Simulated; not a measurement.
# F6CdTi, PBE: a self-consistent calculation at fixed positions

Program: an electronic-structure code (development build), plane waves with its own PAW datasets. The cell is a slab in vacuum. It was generated, and needn't be a real material.

## Input

Lengths are in Å, energies in eV and positions fractional. Keys for the starting density, mixing and convergence are left out.

```yaml
crystal:
  lattice:
    - [5.330998, 0.0, 0.0]
    - [2.693269, 5.016569, 0.0]
    - [0.0, 0.0, 17.249289]
  atoms:
    - { symbol: F, position: [0.870027, 0.131725, 0.0685] }
    - { symbol: F, position: [0.858349, 0.002411, 0.23642] }
    - { symbol: F, position: [0.383986, 0.008587, 0.163795] }
    - { symbol: F, position: [0.857042, 0.655538, 0.130874] }
    - { symbol: F, position: [0.480005, 0.571158, 0.223542] }
    - { symbol: F, position: [0.372636, 0.769328, 0.012491] }
    - { symbol: Cd, position: [0.686424, 0.773966, 0.228139] }
    - { symbol: Ti, position: [0.38482, 0.401764, 0.099907] }
kpoints:
  mp_grid: { grid: [4, 4, 1], shift: [0.5, 0.0, 0.0] }
magnetization:
  spin_polarized: false
scf:
  occupations: { method: fermi_dirac }
  lower_state_search: "off"
hamiltonian:
  pseudopotentials: { kind: paw }
  xc: pbe
basis:
  ecutwfc: 420
```

## Result

- Free energy: -15597.8640 eV per cell, -1949.7330 eV per atom (its zero depends on the PAW datasets)
- Energy extrapolated to zero smearing: -15597.7757 eV per cell
- Valence electrons: 74
- k-points at the start of the run: 8
- Spin: not polarised

Electrons near each atom are the smooth valence density's integral over a sphere (radii in Å: F 0.96, Cd 1.40, Ti 1.40). The spheres may overlap, only waves up to 11 Å⁻¹ are summed, and the values aren't ionic charges.

| Atom | Electrons |
|---|---|
| F 1 | 6.48 |
| F 2 | 6.66 |
| F 3 | 6.69 |
| F 4 | 6.70 |
| F 5 | 6.66 |
| F 6 | 6.47 |
| Cd 7 | 19.61 |
| Ti 8 | 9.88 |

Long-wave Fourier components of the smooth valence density, as the integral over the cell of the density times exp(-iG·r), in electrons:

| h k l | d, Å | Re | Im |
|---|---|---|---|
| 0 0 1 | 17.249 | 35.5 | -54.6 |
| 0 0 2 | 8.625 | -20.4 | -37.8 |
| 0 0 3 | 5.750 | -18.4 | 6.69 |
| 0 1 0 | 5.017 | 3.89 | 20.8 |
| 0 1 1 | 4.817 | 17.5 | 0.43 |
| 0 1 -1 | 4.817 | -18.3 | 7.83 |
| 1 1 0 | 4.718 | -4.41 | -1.04 |
| 1 0 0 | 4.697 | -16.2 | 14.4 |
| 1 1 1 | 4.551 | 4.37 | 9.87 |
| 1 1 -1 | 4.551 | 3.22 | -10.6 |
| 1 0 1 | 4.532 | 10.1 | 10.6 |
| 1 0 -1 | 4.532 | -24.3 | -13.3 |
| 0 1 2 | 4.336 | -1.76 | -14.8 |
| 0 1 -2 | 4.336 | -7.35 | -17.6 |

This state isn't known to be the ground state.
